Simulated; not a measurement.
# Li4Te2O6, r2SCAN: a self-consistent calculation at fixed positions

Program: an electronic-structure code (development build), plane waves with its own PAW datasets. The cell is disordered. It was generated, and needn't be a real material.

## Input

Lengths are in Å, energies in eV and positions fractional. Keys for the starting density, mixing and convergence are left out.

```yaml
crystal:
  lattice:
    - [8.057022, 0.222301, 2.113343]
    - [0.811747, 6.210199, 0.24614]
    - [-0.619432, 1.081866, 6.870476]
  atoms:
    - { symbol: Li, position: [0.252993, 0.924792, 0.730925] }
    - { symbol: Li, position: [0.646619, 0.661072, 0.794423] }
    - { symbol: Li, position: [0.312708, 0.112456, 0.143618] }
    - { symbol: Li, position: [0.787314, 0.111769, 0.964001] }
    - { symbol: Te, position: [0.936069, 0.985788, 0.440998] }
    - { symbol: Te, position: [0.777887, 0.553345, 0.272623] }
    - { symbol: O, position: [0.302603, 0.626909, 0.109109] }
    - { symbol: O, position: [0.412733, 0.689308, 0.401257] }
    - { symbol: O, position: [0.268116, 0.362067, 0.476914] }
    - { symbol: O, position: [0.578612, 0.989312, 0.394742] }
    - { symbol: O, position: [0.995275, 0.505204, 0.644551] }
    - { symbol: O, position: [0.087283, 0.493254, 0.969171] }
kpoints:
  mp_grid: { grid: [3, 3, 3], shift: [0.5, 0.0, 0.0] }
magnetization:
  spin_polarized: false
scf:
  occupations: { method: gaussian, width: 0.14 }
  lower_state_search: "off"
hamiltonian:
  pseudopotentials: { kind: paw }
  xc: r2scan
basis:
  ecutwfc: 500
```

## Result

- Free energy: -18193.0730 eV per cell, -1516.0894 eV per atom (its zero depends on the PAW datasets)
- Energy extrapolated to zero smearing: -18192.9962 eV per cell
- Valence electrons: 80
- k-points at the start of the run: 14
- Spin: not polarised

Electrons near each atom are the smooth valence density's integral over a sphere (radii in Å: Li 1.40, Te 1.40, O 0.95). The spheres may overlap, only waves up to 11 Å⁻¹ are summed, and the values aren't ionic charges.

| Atom | Electrons |
|---|---|
| Li 1 | 2.08 |
| Li 2 | 2.09 |
| Li 3 | 2.08 |
| Li 4 | 2.07 |
| Te 5 | 13.75 |
| Te 6 | 13.68 |
| O 7 | 5.18 |
| O 8 | 5.15 |
| O 9 | 5.13 |
| O 10 | 5.23 |
| O 11 | 5.17 |
| O 12 | 5.17 |

Long-wave Fourier components of the smooth valence density, as the integral over the cell of the density times exp(-iG·r), in electrons:

| h k l | d, Å | Re | Im |
|---|---|---|---|
| 1 0 0 | 8.139 | 12.3 | 5.02 |
| 0 0 1 | 6.797 | -19.5 | -21.7 |
| 0 1 0 | 6.108 | -10.6 | 11.2 |
| 1 0 1 | 5.628 | 5.74 | -1.26 |
| 1 1 0 | 5.237 | -4.68 | -0.64 |
| 0 1 1 | 4.948 | -6.48 | 1.57 |
| 1 0 -1 | 4.885 | -12.3 | -11.5 |
| 1 1 1 | 4.697 | -7.53 | -5.60 |
| 1 -1 0 | 4.596 | 1.25 | 8.56 |
| 0 1 -1 | 4.224 | -17.3 | -2.77 |
| 2 0 0 | 4.069 | -4.89 | 13.1 |
| 1 -1 -1 | 3.876 | -10.2 | 2.82 |
| 1 1 -1 | 3.756 | 2.13 | 0.90 |
| 1 -1 1 | 3.742 | -15.0 | -9.20 |

This state isn't known to be the ground state.
